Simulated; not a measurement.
# LuH2, PBE +U: a self-consistent calculation at fixed positions

Program: an electronic-structure code (development build), plane waves with its own PAW datasets. The cell matches entry 9009021 of the Crystallography Open Database, at 1.049 times its volume per atom.

## Input

Lengths are in Å, energies in eV and positions fractional. Keys for the starting density, mixing and convergence are left out.

```yaml
crystal:
  lattice:
    - [0.0, 2.55695, 2.55695]
    - [2.55695, 0.0, 2.55695]
    - [2.55695, 2.55695, 0.0]
  atoms:
    - { symbol: Lu, position: [0.0, 0.0, 0.0] }
    - { symbol: H, position: [0.25, 0.25, 0.25] }
    - { symbol: H, position: [0.75, 0.75, 0.75] }
kpoints:
  mp_grid: { grid: [6, 6, 6], shift: [0.0, 0.0, 0.0] }
magnetization:
  spin_polarized: false
scf:
  occupations: { method: fermi_dirac }
  lower_state_search: "off"
hamiltonian:
  pseudopotentials: { kind: paw }
  xc: pbe
  hubbard:
    projectors: all-electron-ortho-atomic
    sites: [{ species: Lu, l: f, u_eff: 1.12 }]
basis:
  ecutwfc: 420
```

## Result

- Free energy: -14766.1160 eV per cell, -4922.0387 eV per atom (its zero depends on the PAW datasets)
- Energy extrapolated to zero smearing: -14766.1074 eV per cell
- Valence electrons: 27
- k-points at the start of the run: 16
- Spin: not polarised

Electrons near each atom are the smooth valence density's integral over a sphere (radii in Å: Lu 1.40, H 0.66). The spheres may overlap, only waves up to 11 Å⁻¹ are summed, and the values aren't ionic charges.

| Atom | Electrons |
|---|---|
| Lu 1 | 22.89 |
| H 2 | 0.69 |
| H 3 | 0.69 |

Eigenvalues of the Hubbard occupation matrices (for one spin):

- Lu 1 4f: 1.00 1.00 1.00 1.00 1.00 1.00 1.00

Long-wave Fourier components of the smooth valence density, as its integral over the cell times exp(-iG·r), in electrons:

| h k l | d, Å | Re | Im |
|---|---|---|---|
| 0 0 1 | 2.953 | 17.0 | 0.00 |
| 0 1 0 | 2.953 | 17.0 | 0.00 |
| 1 0 0 | 2.953 | 17.0 | 0.00 |
| 1 1 1 | 2.953 | 17.0 | 0.00 |
| 0 1 1 | 2.557 | 14.2 | 0.00 |
| 1 0 1 | 2.557 | 14.2 | 0.00 |
| 1 1 0 | 2.557 | 14.2 | 0.00 |
| 0 1 -1 | 1.808 | 12.1 | 0.00 |
| 1 0 -1 | 1.808 | 12.1 | 0.00 |
| 1 1 2 | 1.808 | 12.1 | 0.00 |
| 1 -1 0 | 1.808 | 12.1 | 0.00 |
| 1 2 1 | 1.808 | 12.1 | 0.00 |
| 2 1 1 | 1.808 | 12.1 | 0.00 |
| 0 1 2 | 1.542 | 8.96 | 0.00 |

This state isn't known to be the ground state.
